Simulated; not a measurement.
# Hg2I4, BLYP: a self-consistent calculation at fixed positions

Program: an electronic-structure code (development build), plane waves with its own PAW datasets. The cell matches entry 9015414 of the Crystallography Open Database, at 0.973 times its volume per atom.

## Input

Lengths are in Å, energies in eV and positions fractional. Keys for the starting density, mixing and convergence are left out.

```yaml
crystal:
  lattice:
    - [4.32805364, 0.0, 0.0]
    - [0.0, 4.32805364, 0.0]
    - [0.0, 0.0, 12.35737354]
  atoms:
    - { symbol: Hg, position: [0.25, 0.75, 0.25] }
    - { symbol: Hg, position: [0.75, 0.25, 0.75] }
    - { symbol: I, position: [0.25, 0.25, 0.389] }
    - { symbol: I, position: [0.25, 0.25, 0.889] }
    - { symbol: I, position: [0.75, 0.75, 0.611] }
    - { symbol: I, position: [0.75, 0.75, 0.111] }
kpoints:
  mp_grid: { grid: [4, 4, 2], shift: [0.5, 0.5, 0.5] }
magnetization:
  spin_polarized: false
scf:
  occupations: { method: methfessel_paxton, width: 0.0102 }
  lower_state_search: "off"
hamiltonian:
  pseudopotentials: { kind: paw }
  xc: blyp
basis:
  ecutwfc: 420
```

## Result

- Free energy: -57805.8013 eV per cell, -9634.3002 eV per atom (its zero depends on the PAW datasets)
- Energy extrapolated to zero smearing: -57805.8013 eV per cell
- Valence electrons: 108
- k-points at the start of the run: 3
- Spin: not polarised

Electrons near each atom are the smooth valence density's integral over a sphere (radii in Å: Hg 1.40, I 1.40). The spheres may overlap, only waves up to 11 Å⁻¹ are summed, and the values aren't ionic charges.

| Atom | Electrons |
|---|---|
| Hg 1 | 18.61 |
| Hg 2 | 18.61 |
| I 3 | 15.12 |
| I 4 | 15.12 |
| I 5 | 15.12 |
| I 6 | 15.12 |

Long-wave Fourier components of the smooth valence density, as its integral over the cell times exp(-iG·r), in electrons:

| h k l | d, Å | Re | Im |
|---|---|---|---|
| 0 0 2 | 6.179 | -24.8 | 0.00 |
| 0 1 1 | 4.085 | 30.3 | 0.00 |
| 0 1 -1 | 4.085 | -30.3 | 0.00 |
| 1 0 1 | 4.085 | -30.3 | 0.00 |
| 1 0 -1 | 4.085 | 30.3 | 0.00 |
| 0 1 2 | 3.545 | 45.3 | 0.00 |
| 0 1 -2 | 3.545 | -45.3 | 0.00 |
| 1 0 2 | 3.545 | 45.3 | 0.00 |
| 1 0 -2 | 3.545 | -45.3 | 0.00 |
| 0 0 4 | 3.089 | -13.5 | 0.00 |
| 1 1 0 | 3.060 | -15.7 | 0.00 |
| 1 -1 0 | 3.060 | 15.7 | 0.00 |
| 0 1 3 | 2.984 | -25.0 | 0.00 |
| 0 1 -3 | 2.984 | 25.0 | 0.00 |

This state isn't known to be the ground state.
